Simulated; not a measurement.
# F6NaBiCs2, a composed functional: a self-consistent calculation at fixed positions

Program: an electronic-structure code (development build), plane waves with its own PAW datasets. The cell is a known structure type with other elements put in, at an estimated volume, with no exact symmetry. It was generated, and needn't be a real material.

## Input

Lengths are in Å, energies in eV and positions fractional. Keys for the starting density, mixing and convergence are left out.

```yaml
crystal:
  lattice:
    - [-0.0351457, 4.62834937, 4.72080781]
    - [4.71824539, -0.09150375, 4.77716585]
    - [4.63465031, 4.60111336, -0.00790969]
  atoms:
    - { symbol: F, position: [0.767956, 0.225562, 0.249637] }
    - { symbol: F, position: [0.235758, 0.747065, 0.249435] }
    - { symbol: F, position: [0.24516, 0.756236, 0.758077] }
    - { symbol: F, position: [0.757366, 0.236132, 0.749999] }
    - { symbol: F, position: [0.223692, 0.250904, 0.768346] }
    - { symbol: F, position: [0.765311, 0.770335, 0.225173] }
    - { symbol: Na, position: [0.501693, 0.500186, 0.501502] }
    - { symbol: Bi, position: [0.006161, 0.001781, 0.995082] }
    - { symbol: Cs, position: [0.249218, 0.250458, 0.256998] }
    - { symbol: Cs, position: [0.751026, 0.753812, 0.749895] }
kpoints:
  mp_grid: { grid: [4, 3, 4], shift: [0.0, 0.0, 0.5] }
magnetization:
  spin_polarized: false
scf:
  occupations: { method: fermi_dirac, width: 0.0152 }
  lower_state_search: "off"
hamiltonian:
  pseudopotentials: { kind: paw }
  xc: { exchange: r2scan, correlation: pbe }
basis:
  ecutwfc: 500
```

## Result

- Free energy: -30138.3086 eV per cell, -3013.8309 eV per atom (its zero depends on the PAW datasets)
- Energy extrapolated to zero smearing: -30138.3086 eV per cell
- Valence electrons: 84
- k-points at the start of the run: 24
- Spin: not polarised

Electrons near each atom are the smooth valence density's integral over a sphere (radii in Å: F 0.96, Na 1.40, Bi 1.40, Cs 1.40). The spheres may overlap, only waves up to 11 Å⁻¹ are summed, and the values aren't ionic charges.

| Atom | Electrons |
|---|---|
| F 1 | 6.73 |
| F 2 | 6.73 |
| F 3 | 6.73 |
| F 4 | 6.73 |
| F 5 | 6.74 |
| F 6 | 6.73 |
| Na 7 | 8.22 |
| Bi 8 | 12.59 |
| Cs 9 | 6.69 |
| Cs 10 | 6.69 |

Long-wave Fourier components of the smooth valence density, as its integral over the cell times exp(-iG·r), in electrons:

| h k l | d, Å | Re | Im |
|---|---|---|---|
| 0 1 0 | 5.519 | 6.48 | -0.08 |
| 1 0 0 | 5.432 | 7.41 | -0.32 |
| 0 0 1 | 5.389 | 5.61 | 0.48 |
| 1 1 1 | 5.376 | 5.68 | -0.01 |
| 1 1 0 | 4.752 | 20.8 | 1.12 |
| 0 1 1 | 4.693 | 20.6 | 0.20 |
| 1 0 1 | 4.659 | 20.5 | -0.43 |
| 1 2 1 | 3.356 | 11.3 | 1.09 |
| 0 1 -1 | 3.350 | 11.4 | 1.11 |
| 1 -1 0 | 3.349 | 11.3 | 2.49 |
| 1 0 -1 | 3.323 | 11.4 | -0.19 |
| 2 1 1 | 3.305 | 11.2 | -2.96 |
| 1 1 2 | 3.265 | 10.8 | -0.94 |
| 1 2 0 | 2.883 | -0.58 | -0.01 |

This state isn't known to be the ground state.
